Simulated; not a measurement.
# Ba6N4Ge4, r2SCAN: a self-consistent calculation at fixed positions

Program: an electronic-structure code (development build), plane waves with its own PAW datasets. The cell is disordered. It was generated, and needn't be a real material.

## Input

Lengths are in Å, energies in eV and positions fractional. Keys for the starting density, mixing and convergence are left out.

```yaml
crystal:
  lattice:
    - [6.488182, -0.884075, -1.09614]
    - [-0.424373, 7.425531, 0.513525]
    - [-0.229743, 0.507868, 7.7442]
  atoms:
    - { symbol: Ba, position: [0.972512, 0.49409, 0.95618] }
    - { symbol: Ba, position: [0.774503, 0.965121, 0.037774] }
    - { symbol: "N", position: [0.509854, 0.89761, 0.285263] }
    - { symbol: "N", position: [0.818363, 0.794711, 0.755721] }
    - { symbol: "N", position: [0.191184, 0.329086, 0.774229] }
    - { symbol: "N", position: [0.091232, 0.767826, 0.186708] }
    - { symbol: Ge, position: [0.425552, 0.648423, 0.113192] }
    - { symbol: Ge, position: [0.584234, 0.227674, 0.200313] }
    - { symbol: Ge, position: [0.200338, 0.186514, 0.160924] }
    - { symbol: Ge, position: [0.499378, 0.432241, 0.924307] }
    - { symbol: Ba, position: [0.233834, 0.456866, 0.431511] }
    - { symbol: Ba, position: [0.790231, 0.147521, 0.582291] }
    - { symbol: Ba, position: [0.779697, 0.651833, 0.438398] }
    - { symbol: Ba, position: [0.232494, 0.962902, 0.849055] }
kpoints:
  mp_grid: { grid: [3, 3, 3], shift: [0.0, 0.5, 0.5] }
magnetization:
  spin_polarized: false
scf:
  occupations: { method: fermi_dirac }
  lower_state_search: "off"
hamiltonian:
  pseudopotentials: { kind: paw }
  xc: r2scan
basis:
  ecutwfc: 500
```

## Result

- Free energy: -54534.5547 eV per cell, -3895.3253 eV per atom (its zero depends on the PAW datasets)
- Energy extrapolated to zero smearing: -54534.3895 eV per cell
- Valence electrons: 136
- k-points at the start of the run: 14
- Spin: not polarised

Electrons near each atom are the smooth valence density's integral over a sphere (radii in Å: Ba 1.40, N 1.02, Ge 1.40). The spheres may overlap, only waves up to 11 Å⁻¹ are summed, and the values aren't ionic charges.

| Atom | Electrons |
|---|---|
| Ba 1 | 7.49 |
| Ba 2 | 7.53 |
| N 3 | 4.45 |
| N 4 | 4.57 |
| N 5 | 4.61 |
| N 6 | 4.45 |
| Ge 7 | 12.99 |
| Ge 8 | 13.02 |
| Ge 9 | 12.87 |
| Ge 10 | 12.90 |
| Ba 11 | 7.44 |
| Ba 12 | 7.40 |
| Ba 13 | 7.44 |
| Ba 14 | 7.44 |

Long-wave Fourier components of the smooth valence density, as the integral over the cell of the density times exp(-iG·r), in electrons:

| h k l | d, Å | Re | Im |
|---|---|---|---|
| 0 0 1 | 7.566 | 32.9 | -21.2 |
| 0 1 0 | 7.269 | -9.19 | -10.2 |
| 1 0 0 | 6.399 | -14.6 | -5.28 |
| 0 1 1 | 5.523 | -6.26 | -5.39 |
| 1 0 -1 | 5.389 | -6.33 | -27.3 |
| 1 -1 0 | 5.291 | 16.6 | 3.83 |
| 0 1 -1 | 5.000 | -0.82 | 0.26 |
| 1 -1 -1 | 4.872 | 8.30 | -11.5 |
| 1 0 1 | 4.502 | -18.9 | 3.07 |
| 1 1 0 | 4.429 | 1.70 | 11.5 |
| 1 -1 1 | 3.945 | 10.8 | 2.61 |
| 1 1 -1 | 3.935 | 10.7 | -1.07 |
| 0 0 2 | 3.783 | -4.36 | -9.68 |
| 1 1 1 | 3.719 | 13.2 | -1.83 |

This state isn't known to be the ground state.
